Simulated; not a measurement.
# Pt4Dy2, PBE: a self-consistent calculation at fixed positions

Program: an electronic-structure code (development build), plane waves with its own PAW datasets. The cell is strained, with displaced atoms. It was generated, and needn't be a real material.

## Input

Lengths are in Å, energies in eV and positions fractional. Keys for the starting density, mixing and convergence are left out.

```yaml
crystal:
  lattice:
    - [-0.036218, 3.83032, 3.835845]
    - [3.812472, -0.014955, 3.814582]
    - [3.836792, 3.833377, -0.039275]
  atoms:
    - { symbol: Pt, position: [0.62816, 0.587705, 0.625756] }
    - { symbol: Pt, position: [0.13543, 0.61979, 0.618035] }
    - { symbol: Pt, position: [0.570521, 0.634032, 0.145359] }
    - { symbol: Pt, position: [0.633848, 0.108615, 0.628767] }
    - { symbol: Dy, position: [0.981526, 0.000261, 0.033651] }
    - { symbol: Dy, position: [0.313654, 0.259731, 0.214389] }
kpoints:
  mp_grid: { grid: [4, 4, 4], shift: [0.5, 0.5, 0.0] }
magnetization:
  spin_polarized: false
scf:
  occupations: { method: fermi_dirac }
  lower_state_search: "off"
hamiltonian:
  pseudopotentials: { kind: paw }
  xc: pbe
basis:
  ecutwfc: 420
```

## Result

- Free energy: -71301.1378 eV per cell, -11883.5230 eV per atom (its zero depends on the PAW datasets)
- Energy extrapolated to zero smearing: -71300.3522 eV per cell
- Valence electrons: 112
- k-points at the start of the run: 32
- Spin: not polarised

Electrons near each atom are the smooth valence density's integral over a sphere (radii in Å: Pt 1.40, Dy 1.40). The spheres may overlap, only waves up to 11 Å⁻¹ are summed, and the values aren't ionic charges.

| Atom | Electrons |
|---|---|
| Pt 1 | 17.14 |
| Pt 2 | 17.14 |
| Pt 3 | 17.18 |
| Pt 4 | 17.12 |
| Dy 5 | 17.97 |
| Dy 6 | 18.03 |

Long-wave Fourier components of the smooth valence density, as its integral over the cell times exp(-iG·r), in electrons:

| h k l | d, Å | Re | Im |
|---|---|---|---|
| 0 0 1 | 4.462 | -2.62 | 0.00 |
| 1 0 0 | 4.457 | -13.2 | 3.51 |
| 0 1 0 | 4.425 | -6.03 | 2.95 |
| 1 1 1 | 4.402 | -0.84 | -6.16 |
| 1 1 0 | 3.845 | 7.76 | 9.09 |
| 0 1 1 | 3.842 | 5.20 | -5.41 |
| 1 0 1 | 3.839 | -3.74 | 0.93 |
| 1 0 -1 | 2.739 | 21.8 | -7.01 |
| 0 1 -1 | 2.723 | 22.5 | -0.58 |
| 1 -1 0 | 2.720 | 21.7 | 1.33 |
| 1 1 2 | 2.712 | 23.0 | -5.49 |
| 2 1 1 | 2.710 | 20.0 | -3.71 |
| 1 2 1 | 2.696 | 23.6 | -8.62 |
| 1 1 -1 | 2.330 | 15.4 | -14.7 |

This state isn't known to be the ground state.
